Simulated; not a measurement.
# Se4I2Tl2, PBE with spin-orbit coupling: a self-consistent calculation at fixed positions

Program: an electronic-structure code (development build), plane waves with its own PAW datasets. The cell is a known structure type with other elements put in, at an estimated volume. It was generated, and needn't be a real material.

## Input

Lengths are in Å, energies in eV and positions fractional. Keys for the starting density, mixing and convergence are left out.

```yaml
crystal:
  lattice:
    - [-4.227395, 4.227395, 3.59803]
    - [4.227395, -4.227395, 3.59803]
    - [4.227395, 4.227395, -3.59803]
  atoms:
    - { symbol: Se, position: [0.6731, 0.1731, 0.8462] }
    - { symbol: Se, position: [0.1731, 0.3269, 0.5] }
    - { symbol: Se, position: [0.3269, 0.8269, 0.1538] }
    - { symbol: Se, position: [0.8269, 0.6731, 0.5] }
    - { symbol: I, position: [0.25, 0.25, 0.0] }
    - { symbol: I, position: [0.75, 0.75, 0.0] }
    - { symbol: Tl, position: [0.75, 0.25, 0.5] }
    - { symbol: Tl, position: [0.25, 0.75, 0.5] }
kpoints:
  mp_grid: { grid: [4, 4, 3], shift: [0.0, 0.0, 0.5] }
magnetization:
  noncollinear: true
  spin_orbit: true
scf:
  occupations: { method: gaussian, width: 0.1021 }
hamiltonian:
  pseudopotentials: { kind: paw_fr }
  xc: pbe
basis:
  ecutwfc: 420
```

## Result

- Free energy: -59867.5156 eV per cell, -7483.4394 eV per atom (its zero depends on the PAW datasets)
- Energy extrapolated to zero smearing: -59867.5003 eV per cell
- Valence electrons: 124
- k-points at the start of the run: 17
- Spin: spinor wavefunctions, with every site's spin moment under 0.01 μB

Electrons near each atom are the smooth valence density's integral over a sphere (radii in Å: Se 1.40, I 1.40, Tl 1.40). The spheres may overlap, only waves up to 11 Å⁻¹ are summed, and the values aren't ionic charges.

| Atom | Electrons |
|---|---|
| Se 1 | 14.76 |
| Se 2 | 14.76 |
| Se 3 | 14.76 |
| Se 4 | 14.76 |
| I 5 | 14.88 |
| I 6 | 14.88 |
| Tl 7 | 11.26 |
| Tl 8 | 11.26 |

Long-wave Fourier components of the smooth valence density, as its integral over the cell times exp(-iG·r), in electrons:

| h k l | d, Å | Re | Im |
|---|---|---|---|
| 0 0 1 | 5.978 | -4.68 | 0.00 |
| 1 -1 0 | 5.978 | -4.67 | 0.00 |
| 1 -1 1 | 4.227 | 14.4 | 0.00 |
| 1 -1 -1 | 4.227 | 14.4 | 0.00 |
| 1 1 -1 | 3.598 | 8.81 | 0.00 |
| 2 -1 -1 | 3.347 | -33.8 | 0.00 |
| 0 1 1 | 3.347 | 33.8 | 0.00 |
| 0 1 -2 | 3.347 | -33.8 | 0.00 |
| 1 0 1 | 3.347 | -33.8 | 0.00 |
| 1 0 -2 | 3.347 | 33.8 | 0.00 |
| 1 -2 0 | 3.347 | -33.8 | 0.00 |
| 1 -2 1 | 3.347 | 33.8 | 0.00 |
| 2 -1 0 | 3.347 | 33.8 | 0.00 |
| 0 2 -1 | 3.083 | -16.0 | 0.00 |

This state isn't known to be the ground state.
